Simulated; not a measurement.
# KF6RhZn2, r2SCAN: a self-consistent calculation at fixed positions

Program: an electronic-structure code (development build), plane waves with its own PAW datasets. The cell is a known structure type with other elements put in, at an estimated volume. It was generated, and needn't be a real material.

## Input

Lengths are in Å, energies in eV and positions fractional. Keys for the starting density, mixing and convergence are left out.

```yaml
crystal:
  lattice:
    - [0.0, 3.959404, 3.959404]
    - [3.959404, 0.0, 3.959404]
    - [3.959404, 3.959404, 0.0]
  atoms:
    - { symbol: K, position: [0.5, 0.5, 0.5] }
    - { symbol: F, position: [0.776, 0.224, 0.224] }
    - { symbol: F, position: [0.224, 0.776, 0.224] }
    - { symbol: F, position: [0.224, 0.776, 0.776] }
    - { symbol: F, position: [0.776, 0.224, 0.776] }
    - { symbol: F, position: [0.224, 0.224, 0.776] }
    - { symbol: F, position: [0.776, 0.776, 0.224] }
    - { symbol: Rh, position: [0.0, 0.0, 0.0] }
    - { symbol: Zn, position: [0.25, 0.25, 0.25] }
    - { symbol: Zn, position: [0.75, 0.75, 0.75] }
kpoints:
  mp_grid: { grid: [4, 4, 4], shift: [0.0, 0.0, 0.0] }
magnetization:
  spin_polarized: false
scf:
  occupations: { method: fermi_dirac, width: 0.0209 }
  lower_state_search: "off"
hamiltonian:
  pseudopotentials: { kind: paw }
  xc: r2scan
basis:
  ecutwfc: 500
```

## Result

- Free energy: -19462.2611 eV per cell, -1946.2261 eV per atom (its zero depends on the PAW datasets)
- Energy extrapolated to zero smearing: -19462.2592 eV per cell
- Valence electrons: 92
- k-points at the start of the run: 8
- Spin: not polarised

Electrons near each atom are the smooth valence density's integral over a sphere (radii in Å: K 1.40, F 0.96, Rh 1.40, Zn 1.40). The spheres may overlap, only waves up to 11 Å⁻¹ are summed, and the values aren't ionic charges.

| Atom | Electrons |
|---|---|
| K 1 | 8.38 |
| F 2 | 6.86 |
| F 3 | 6.86 |
| F 4 | 6.86 |
| F 5 | 6.86 |
| F 6 | 6.86 |
| F 7 | 6.86 |
| Rh 8 | 19.13 |
| Zn 9 | 10.68 |
| Zn 10 | 10.68 |

Long-wave Fourier components of the smooth valence density, as its integral over the cell times exp(-iG·r), in electrons:

| h k l | d, Å | Re | Im |
|---|---|---|---|
| 0 0 1 | 4.572 | 12.8 | 0.00 |
| 0 1 0 | 4.572 | 12.8 | 0.00 |
| 1 0 0 | 4.572 | 12.8 | 0.00 |
| 1 1 1 | 4.572 | 12.8 | 0.00 |
| 0 1 1 | 3.959 | 12.8 | 0.00 |
| 1 0 1 | 3.959 | 12.8 | 0.00 |
| 1 1 0 | 3.959 | 12.8 | 0.00 |
| 0 1 -1 | 2.800 | 21.5 | 0.00 |
| 1 0 -1 | 2.800 | 21.5 | 0.00 |
| 1 1 2 | 2.800 | 21.5 | 0.00 |
| 1 2 1 | 2.800 | 21.5 | 0.00 |
| 1 -1 0 | 2.800 | 21.5 | 0.00 |
| 2 1 1 | 2.800 | 21.5 | 0.00 |
| 0 1 2 | 2.388 | 3.17 | 0.00 |

This state isn't known to be the ground state.
